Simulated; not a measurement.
# GeLiGa, r2SCAN: a self-consistent calculation at fixed positions

Program: an electronic-structure code (development build), plane waves with its own PAW datasets. The cell is a known structure type with other elements put in, at an estimated volume. It was generated, and needn't be a real material.

## Input

Lengths are in Å, energies in eV and positions fractional. Keys for the starting density, mixing and convergence are left out.

```yaml
crystal:
  lattice:
    - [0.0, 3.097673, 3.097673]
    - [3.097673, 0.0, 3.097673]
    - [3.097673, 3.097673, 0.0]
  atoms:
    - { symbol: Ge, position: [0.5, 0.5, 0.5] }
    - { symbol: Li, position: [0.0, 0.0, 0.0] }
    - { symbol: Ga, position: [0.25, 0.25, 0.25] }
kpoints:
  mp_grid: { grid: [5, 5, 5], shift: [0.0, 0.0, 0.0] }
magnetization:
  spin_polarized: false
scf:
  occupations: { method: fermi_dirac }
  lower_state_search: "off"
hamiltonian:
  pseudopotentials: { kind: paw }
  xc: r2scan
basis:
  ecutwfc: 500
```

## Result

- Free energy: -8298.9350 eV per cell, -2766.3117 eV per atom (its zero depends on the PAW datasets)
- Energy extrapolated to zero smearing: -8298.9278 eV per cell
- Valence electrons: 30
- k-points at the start of the run: 10
- Spin: not polarised

Electrons near each atom are the smooth valence density's integral over a sphere (radii in Å: Ge 1.40, Li 1.40, Ga 1.40). The spheres may overlap, only waves up to 11 Å⁻¹ are summed, and the values aren't ionic charges.

| Atom | Electrons |
|---|---|
| Ge 1 | 12.83 |
| Li 2 | 2.58 |
| Ga 3 | 12.00 |

Long-wave Fourier components of the smooth valence density, as the integral over the cell of the density times exp(-iG·r), in electrons:

| h k l | d, Å | Re | Im |
|---|---|---|---|
| 0 0 1 | 3.577 | -8.65 | -9.92 |
| 0 1 0 | 3.577 | -8.65 | -9.92 |
| 1 0 0 | 3.577 | -8.65 | -9.92 |
| 1 1 1 | 3.577 | -8.65 | 9.92 |
| 0 1 1 | 3.098 | 2.43 | 0.00 |
| 1 0 1 | 3.098 | 2.43 | 0.00 |
| 1 1 0 | 3.098 | 2.43 | 0.00 |
| 0 1 -1 | 2.190 | 16.7 | 0.00 |
| 1 0 -1 | 2.190 | 16.7 | 0.00 |
| 1 1 2 | 2.190 | 16.7 | 0.00 |
| 1 2 1 | 2.190 | 16.7 | 0.00 |
| 1 -1 0 | 2.190 | 16.7 | 0.00 |
| 2 1 1 | 2.190 | 16.7 | 0.00 |
| 0 1 2 | 1.868 | -5.40 | 6.49 |

This state isn't known to be the ground state.
